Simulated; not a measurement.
# Eu2F4, PBEsol +U: a self-consistent calculation at fixed positions

Program: an electronic-structure code (development build), plane waves with its own PAW datasets. The cell is a known structure type with other elements put in, at an estimated volume. It was generated, and needn't be a real material.

## Input

Lengths are in Å, energies in eV and positions fractional. Keys for the starting density, mixing and convergence are left out.

```yaml
crystal:
  lattice:
    - [2.99483951, 2.99483951, 0.0]
    - [-2.99483951, 2.99483951, 0.0]
    - [0.0, 0.0, 5.98967902]
  atoms:
    - { symbol: Eu, position: [0.0, 0.0, 0.0], spin: 7.0 }
    - { symbol: Eu, position: [0.5, 0.5, 0.5], spin: -7.0 }
    - { symbol: F, position: [0.5, 0.0, 0.25] }
    - { symbol: F, position: [0.0, 0.5, 0.75] }
    - { symbol: F, position: [0.5, 0.0, 0.75] }
    - { symbol: F, position: [0.0, 0.5, 0.25] }
kpoints:
  mp_grid: { grid: [4, 4, 3], shift: [0.5, 0.5, 0.5] }
magnetization:
  spin_polarized: true
scf:
  occupations: { method: fermi_dirac, width: 0.0164 }
hamiltonian:
  pseudopotentials: { kind: paw }
  xc: pbesol
  hubbard:
    projectors: all-electron-ortho-atomic
    sites: [{ species: Eu, l: f, u_eff: 3.22 }]
basis:
  ecutwfc: 420
```

## Result

- Free energy: -20541.6638 eV per cell, -3423.6106 eV per atom (its zero depends on the PAW datasets)
- Energy extrapolated to zero smearing: -20541.6638 eV per cell
- Valence electrons: 62
- k-points at the start of the run: 6
- Spin: collinear
- Total spin moment of the cell: about 0.0 μB

Electrons near each atom are the smooth valence density's integral over a sphere (radii in Å: Eu 1.40, F 0.96). The spheres may overlap, only waves up to 11 Å⁻¹ are summed, and the values aren't ionic charges. The spin moments are the program's own, from other spheres that don't overlap.

| Atom | Electrons | Spin moment, μB |
|---|---|---|
| Eu 1 | 14.81 | 6.80 |
| Eu 2 | 14.81 | -6.80 |
| F 3 | 6.68 | 0.00 |
| F 4 | 6.68 | 0.00 |
| F 5 | 6.68 | 0.00 |
| F 6 | 6.68 | 0.00 |

Long-wave Fourier components of the smooth valence density, as its integral over the cell times exp(-iG·r), in electrons:

| h k l | d, Å | Re | Im |
|---|---|---|---|
| 0 1 1 | 3.458 | 22.0 | 0.00 |
| 0 1 -1 | 3.458 | 22.0 | 0.00 |
| 1 0 1 | 3.458 | 22.0 | 0.00 |
| 1 0 -1 | 3.458 | 22.0 | 0.00 |
| 0 0 2 | 2.995 | -2.46 | 0.00 |
| 1 1 0 | 2.995 | -2.46 | 0.00 |
| 1 -1 0 | 2.995 | -2.46 | 0.00 |
| 0 2 0 | 2.118 | 30.3 | 0.00 |
| 1 1 2 | 2.118 | 30.3 | 0.00 |
| 1 1 -2 | 2.118 | 30.3 | 0.00 |
| 1 -1 2 | 2.118 | 30.3 | 0.00 |
| 1 -1 -2 | 2.118 | 30.3 | 0.00 |
| 2 0 0 | 2.118 | 30.3 | 0.00 |
| 0 1 3 | 1.806 | 10.2 | 0.00 |

This state isn't known to be the ground state.
